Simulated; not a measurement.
# O6CaBa2W, r2SCAN: a self-consistent calculation at fixed positions

Program: an electronic-structure code (development build), plane waves with its own PAW datasets. The cell is strained, with displaced atoms. It was generated, and needn't be a real material.

## Input

Lengths are in Å, energies in eV and positions fractional. Keys for the starting density, mixing and convergence are left out.

```yaml
crystal:
  lattice:
    - [0.057852, 5.961997, -0.059311]
    - [5.878938, 0.057852, -0.034433]
    - [2.992774, 3.051918, -4.230557]
  atoms:
    - { symbol: O, position: [0.292715, 0.233218, 0.941245] }
    - { symbol: O, position: [0.162808, 0.731028, 0.992451] }
    - { symbol: O, position: [0.751661, 0.82214, 0.966827] }
    - { symbol: O, position: [0.750922, 0.289857, 0.998553] }
    - { symbol: Ca, position: [0.505125, 0.514572, 0.001741] }
    - { symbol: Ba, position: [0.781175, 0.266327, 0.511934] }
    - { symbol: Ba, position: [0.23511, 0.758885, 0.470904] }
    - { symbol: W, position: [0.001183, 0.9761, 0.002191] }
    - { symbol: O, position: [0.235873, 0.252162, 0.487185] }
    - { symbol: O, position: [0.794181, 0.740756, 0.497899] }
kpoints:
  mp_grid: { grid: [4, 4, 4], shift: [0.5, 0.0, 0.0] }
magnetization:
  spin_polarized: false
scf:
  occupations: { method: fermi_dirac }
  lower_state_search: "off"
hamiltonian:
  pseudopotentials: { kind: paw }
  xc: r2scan
basis:
  ecutwfc: 500
```

## Result

- Free energy: -27570.8193 eV per cell, -2757.0819 eV per atom (its zero depends on the PAW datasets)
- Energy extrapolated to zero smearing: -27570.8193 eV per cell
- Valence electrons: 80
- k-points at the start of the run: 32
- Spin: not polarised

Electrons near each atom are the smooth valence density's integral over a sphere (radii in Å: O 0.95, Ca 1.40, Ba 1.40, W 1.40). The spheres may overlap, only waves up to 11 Å⁻¹ are summed, and the values aren't ionic charges.

| Atom | Electrons |
|---|---|
| O 1 | 5.67 |
| O 2 | 5.89 |
| O 3 | 5.78 |
| O 4 | 5.69 |
| Ca 5 | 9.28 |
| Ba 6 | 7.43 |
| Ba 7 | 7.39 |
| W 8 | 13.04 |
| O 9 | 5.71 |
| O 10 | 5.71 |

Long-wave Fourier components of the smooth valence density, as the integral over the cell of the density times exp(-iG·r), in electrons:

| h k l | d, Å | Re | Im |
|---|---|---|---|
| 1 0 1 | 4.900 | -0.67 | 1.24 |
| 0 1 1 | 4.835 | 6.08 | 2.49 |
| 1 0 0 | 4.809 | 7.86 | 1.01 |
| 0 1 0 | 4.784 | 2.73 | 1.53 |
| 1 1 1 | 4.226 | 15.3 | 3.19 |
| 0 0 1 | 4.183 | 15.8 | 2.01 |
| 1 -1 0 | 4.145 | 15.6 | -5.74 |
| 1 1 2 | 3.007 | 9.40 | -0.58 |
| 2 0 1 | 2.980 | 11.8 | -6.32 |
| 1 -1 1 | 2.953 | 9.87 | -0.28 |
| 1 1 0 | 2.940 | 9.42 | 4.46 |
| 0 2 1 | 2.939 | 12.2 | 2.34 |
| 1 -1 -1 | 2.936 | 9.44 | -4.10 |
| 2 1 2 | 2.569 | 3.84 | 4.23 |

This state isn't known to be the ground state.
